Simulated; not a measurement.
# Nb10, BLYP: a self-consistent calculation at fixed positions

Program: an electronic-structure code (development build), plane waves with its own PAW datasets. The cell is a slab in vacuum. It was generated, and needn't be a real material.

## Input

Lengths are in Å, energies in eV and positions fractional. Keys for the starting density, mixing and convergence are left out.

```yaml
crystal:
  lattice:
    - [2.795509, 0.0, 0.0]
    - [0.978767, 2.638236, 0.0]
    - [0.0, 0.0, 37.69663282]
  atoms:
    - { symbol: Nb, position: [0.72427, 0.287902, 0.22548433] }
    - { symbol: Nb, position: [0.256157, 0.699993, 0.28105347] }
    - { symbol: Nb, position: [0.703844, 0.182736, 0.34348511] }
    - { symbol: Nb, position: [0.344283, 0.624385, 0.40402623] }
    - { symbol: Nb, position: [0.730393, 0.147329, 0.46580542] }
    - { symbol: Nb, position: [0.210537, 0.55848, 0.53023076] }
    - { symbol: Nb, position: [0.698242, 0.107072, 0.58683459] }
    - { symbol: Nb, position: [0.308009, 0.544658, 0.651538] }
    - { symbol: Nb, position: [0.783936, 0.032622, 0.71003039] }
    - { symbol: Nb, position: [0.264218, 0.499347, 0.77451567] }
kpoints:
  mp_grid: { grid: [7, 7, 1], shift: [0.5, 0.0, 0.0] }
magnetization:
  spin_polarized: false
scf:
  occupations: { method: gaussian, width: 0.1517 }
  lower_state_search: "off"
hamiltonian:
  pseudopotentials: { kind: paw }
  xc: blyp
efield:
  axis: 3
  dipole_correction: true
basis:
  ecutwfc: 420
```

## Result

- Free energy: -45648.1906 eV per cell, -4564.8191 eV per atom (its zero depends on the PAW datasets)
- Energy extrapolated to zero smearing: -45648.1135 eV per cell
- Valence electrons: 130
- k-points at the start of the run: 25
- Spin: not polarised

Electrons near each atom are the smooth valence density's integral over a sphere (radii in Å: Nb 1.40). The spheres may overlap, only waves up to 11 Å⁻¹ are summed, and the values aren't ionic charges.

| Atom | Electrons |
|---|---|
| Nb 1 | 11.65 |
| Nb 2 | 11.80 |
| Nb 3 | 11.68 |
| Nb 4 | 11.71 |
| Nb 5 | 11.62 |
| Nb 6 | 11.73 |
| Nb 7 | 11.74 |
| Nb 8 | 11.68 |
| Nb 9 | 11.66 |
| Nb 10 | 11.43 |

Long-wave Fourier components of the smooth valence density, as its integral over the cell times exp(-iG·r), in electrons:

| h k l | d, Å | Re | Im |
|---|---|---|---|
| 0 0 1 | 37.697 | -63.5 | -1.33 |
| 0 0 2 | 18.848 | -22.5 | -0.39 |
| 0 0 3 | 12.566 | 11.8 | 2.00 |
| 0 0 4 | 9.424 | 17.5 | -0.44 |
| 0 0 5 | 7.539 | 2.36 | -0.71 |
| 0 0 6 | 6.283 | -11.9 | -2.07 |
| 0 0 7 | 5.385 | -6.21 | 4.49 |
| 0 0 8 | 4.712 | 1.57 | -1.29 |
| 0 0 9 | 4.189 | 12.3 | -3.79 |
| 0 0 10 | 3.770 | -0.44 | 3.57 |
| 0 0 11 | 3.427 | -6.34 | 0.36 |
| 0 0 12 | 3.141 | -7.32 | -0.33 |
| 0 0 13 | 2.900 | 3.06 | -3.77 |
| 0 0 14 | 2.693 | 10.9 | 3.21 |

This state isn't known to be the ground state.
